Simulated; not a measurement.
# GdSi2Co2, PBE: a self-consistent calculation at fixed positions

Program: an electronic-structure code (development build), plane waves with its own PAW datasets. The cell is a known structure type with other elements put in, at an estimated volume. It was generated, and needn't be a real material.

## Input

Lengths are in Å, energies in eV and positions fractional. Keys for the starting density, mixing and convergence are left out.

```yaml
crystal:
  lattice:
    - [0.0, 4.100679, 0.0]
    - [4.100679, 0.0, 0.0]
    - [2.05034, 2.05034, -4.812628]
  atoms:
    - { symbol: Gd, position: [0.0, 0.0, 0.0] }
    - { symbol: Si, position: [0.3783, 0.3783, 0.2434] }
    - { symbol: Si, position: [0.6217, 0.6217, 0.7566] }
    - { symbol: Co, position: [0.75, 0.25, 0.5] }
    - { symbol: Co, position: [0.25, 0.75, 0.5] }
kpoints:
  mp_grid: { grid: [5, 5, 4], shift: [0.5, 0.5, 0.0] }
magnetization:
  spin_polarized: false
scf:
  occupations: { method: fermi_dirac, width: 0.0285 }
  lower_state_search: "off"
hamiltonian:
  pseudopotentials: { kind: paw }
  xc: pbe
basis:
  ecutwfc: 420
```

## Result

- Free energy: -20852.0261 eV per cell, -4170.4052 eV per atom (its zero depends on the PAW datasets)
- Energy extrapolated to zero smearing: -20851.9788 eV per cell
- Valence electrons: 60
- k-points at the start of the run: 33
- Spin: not polarised

Electrons near each atom are the smooth valence density's integral over a sphere (radii in Å: Gd 1.40, Si 1.40, Co 1.39). The spheres may overlap, only waves up to 11 Å⁻¹ are summed, and the values aren't ionic charges.

| Atom | Electrons |
|---|---|
| Gd 1 | 15.87 |
| Si 2 | 3.59 |
| Si 3 | 3.59 |
| Co 4 | 16.71 |
| Co 5 | 16.71 |

Long-wave Fourier components of the smooth valence density, as its integral over the cell times exp(-iG·r), in electrons:

| h k l | d, Å | Re | Im |
|---|---|---|---|
| 0 0 1 | 4.813 | -15.6 | 0.00 |
| 0 1 0 | 3.773 | 9.85 | 0.00 |
| 0 1 1 | 3.773 | 9.85 | 0.00 |
| 1 0 0 | 3.773 | 9.85 | 0.00 |
| 1 0 1 | 3.773 | 9.85 | 0.00 |
| 1 -1 0 | 2.900 | -12.7 | 0.00 |
| 1 1 1 | 2.900 | -12.7 | 0.00 |
| 0 1 2 | 2.527 | 9.64 | 0.00 |
| 0 1 -1 | 2.527 | 9.64 | 0.00 |
| 1 0 2 | 2.527 | 9.64 | 0.00 |
| 1 0 -1 | 2.527 | 9.64 | 0.00 |
| 1 1 2 | 2.484 | 31.3 | 0.00 |
| 1 1 0 | 2.484 | 31.3 | 0.00 |
| 1 -1 1 | 2.484 | 31.3 | 0.00 |

A later search on this cell and these settings reached a state 12 meV per atom lower, so the state above isn't the ground state.
